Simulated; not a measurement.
# FeF3, r2SCAN +U: a self-consistent calculation at fixed positions

Program: an electronic-structure code (development build), plane waves with its own PAW datasets. The cell is a known structure type with other elements put in, at an estimated volume. It was generated, and needn't be a real material.

## Input

Lengths are in Å, energies in eV and positions fractional. Keys for the starting density, mixing and convergence are left out.

```yaml
crystal:
  lattice:
    - [3.84718766, 0.0, 0.0]
    - [0.0, 3.84718766, 0.0]
    - [0.0, 0.0, 3.84718766]
  atoms:
    - { symbol: Fe, position: [0.0, 0.0, 0.0], spin: 5.0 }
    - { symbol: F, position: [0.5, 0.0, 0.0] }
    - { symbol: F, position: [0.0, 0.5, 0.0] }
    - { symbol: F, position: [0.0, 0.0, 0.5] }
kpoints:
  mp_grid: { grid: [5, 5, 5], shift: [0.5, 0.5, 0.5] }
magnetization:
  spin_polarized: true
scf:
  occupations: { method: fermi_dirac, width: 0.0479 }
hamiltonian:
  pseudopotentials: { kind: paw }
  xc: r2scan
  hubbard:
    projectors: all-electron-ortho-atomic
    sites: [{ species: Fe, l: d, u_eff: 2.28 }]
basis:
  ecutwfc: 500
```

## Result

- Free energy: -6916.0162 eV per cell, -1729.0041 eV per atom (its zero depends on the PAW datasets)
- Energy extrapolated to zero smearing: -6916.0162 eV per cell
- Valence electrons: 37
- k-points at the start of the run: 10
- Spin: collinear
- Total spin moment of the cell: about 5.0 μB

Electrons near each atom are the smooth valence density's integral over a sphere (radii in Å: Fe 1.40, F 0.96). The spheres may overlap, only waves up to 11 Å⁻¹ are summed, and the values aren't ionic charges. The spin moments are the program's own, from other spheres that don't overlap.

| Atom | Electrons | Spin moment, μB |
|---|---|---|
| Fe 1 | 15.92 | 4.13 |
| F 2 | 6.79 | 0.16 |
| F 3 | 6.79 | 0.16 |
| F 4 | 6.79 | 0.16 |

Eigenvalues of the Hubbard occupation matrices (spin up; spin down):

- Fe 1 3d: 0.99 0.99 0.99 0.99 0.99; 0.08 0.08 0.08 0.17 0.17

Long-wave Fourier components of the smooth valence density, as its integral over the cell times exp(-iG·r), in electrons:

| h k l | d, Å | Re | Im |
|---|---|---|---|
| 0 0 1 | 3.847 | 18.4 | 0.00 |
| 0 1 0 | 3.847 | 18.4 | 0.00 |
| 1 0 0 | 3.847 | 18.4 | 0.00 |
| 0 1 1 | 2.720 | 5.21 | 0.00 |
| 0 1 -1 | 2.720 | 5.21 | 0.00 |
| 1 0 1 | 2.720 | 5.21 | 0.00 |
| 1 0 -1 | 2.720 | 5.21 | 0.00 |
| 1 1 0 | 2.720 | 5.21 | 0.00 |
| 1 -1 0 | 2.720 | 5.21 | 0.00 |
| 1 1 1 | 2.221 | -4.25 | 0.00 |
| 1 1 -1 | 2.221 | -4.25 | 0.00 |
| 1 -1 1 | 2.221 | -4.25 | 0.00 |
| 1 -1 -1 | 2.221 | -4.25 | 0.00 |
| 0 0 2 | 1.924 | 19.6 | 0.00 |

This state isn't known to be the ground state.
